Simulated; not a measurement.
# O8H4P2Rb2, r2SCAN: a self-consistent calculation at fixed positions

Program: an electronic-structure code (development build), plane waves with its own PAW datasets. The cell is disordered. It was generated, and needn't be a real material.

## Input

Lengths are in Å, energies in eV and positions fractional. Keys for the starting density, mixing and convergence are left out.

```yaml
crystal:
  lattice:
    - [5.208154, -0.710464, -0.310491]
    - [-0.626242, 7.345192, -1.068062]
    - [-1.622147, 0.31086, 6.970135]
  atoms:
    - { symbol: O, position: [0.993808, 0.619111, 0.837456] }
    - { symbol: O, position: [0.582461, 0.062839, 0.410584] }
    - { symbol: H, position: [0.359833, 0.773043, 0.276769] }
    - { symbol: H, position: [0.172871, 0.351201, 0.341012] }
    - { symbol: P, position: [0.513263, 0.108773, 0.715151] }
    - { symbol: P, position: [0.506399, 0.682089, 0.736596] }
    - { symbol: O, position: [0.158675, 0.484835, 0.080031] }
    - { symbol: O, position: [0.420768, 0.45455, 0.928219] }
    - { symbol: H, position: [0.66011, 0.263428, 0.010938] }
    - { symbol: H, position: [0.897788, 0.604862, 0.052768] }
    - { symbol: O, position: [0.065583, 0.114132, 0.687756] }
    - { symbol: O, position: [0.75773, 0.88668, 0.572403] }
    - { symbol: O, position: [0.961256, 0.342787, 0.782506] }
    - { symbol: O, position: [0.230144, 0.834277, 0.526024] }
    - { symbol: Rb, position: [0.729527, 0.488804, 0.381248] }
    - { symbol: Rb, position: [0.008985, 0.003149, 0.091713] }
kpoints:
  mp_grid: { grid: [4, 3, 3], shift: [0.0, 0.5, 0.5] }
magnetization:
  spin_polarized: false
scf:
  occupations: { method: cold, width: 0.1779 }
  lower_state_search: "off"
hamiltonian:
  pseudopotentials: { kind: paw }
  xc: r2scan
basis:
  ecutwfc: 500
```

## Result

- Free energy: -12648.1383 eV per cell, -790.5086 eV per atom (its zero depends on the PAW datasets)
- Energy extrapolated to zero smearing: -12648.1464 eV per cell
- Valence electrons: 80
- k-points at the start of the run: 19
- Spin: not polarised

Electrons near each atom are the smooth valence density's integral over a sphere (radii in Å: O 0.95, H 0.66, P 1.39, Rb 1.40). The spheres may overlap, only waves up to 11 Å⁻¹ are summed, and the values aren't ionic charges.

| Atom | Electrons |
|---|---|
| O 1 | 5.26 |
| O 2 | 5.26 |
| H 3 | 0.37 |
| H 4 | 0.47 |
| P 5 | 3.64 |
| P 6 | 3.67 |
| O 7 | 5.18 |
| O 8 | 5.24 |
| H 9 | 0.46 |
| H 10 | 0.39 |
| O 11 | 5.23 |
| O 12 | 5.21 |
| O 13 | 5.19 |
| O 14 | 5.31 |
| Rb 15 | 7.46 |
| Rb 16 | 7.45 |

Long-wave Fourier components of the smooth valence density, as the integral over the cell of the density times exp(-iG·r), in electrons:

| h k l | d, Å | Re | Im |
|---|---|---|---|
| 0 1 0 | 7.208 | -1.48 | -0.13 |
| 0 0 1 | 6.787 | -2.92 | 12.5 |
| 0 1 -1 | 5.348 | -15.2 | -5.21 |
| 1 0 0 | 4.895 | 9.33 | 1.08 |
| 1 0 -1 | 4.729 | 7.88 | -14.5 |
| 0 1 1 | 4.615 | -14.2 | -5.35 |
| 1 -1 0 | 4.597 | -1.36 | 2.91 |
| 1 -1 -1 | 4.214 | 12.2 | 4.33 |
| 1 1 -1 | 3.736 | -0.99 | 10.6 |
| 1 1 0 | 3.660 | 1.10 | 1.00 |
| 0 2 0 | 3.604 | 17.3 | 1.05 |
| 1 -1 1 | 3.497 | 2.30 | 5.60 |
| 1 0 1 | 3.489 | 9.46 | -2.94 |
| 0 2 -1 | 3.396 | 3.07 | 6.39 |

This state isn't known to be the ground state.
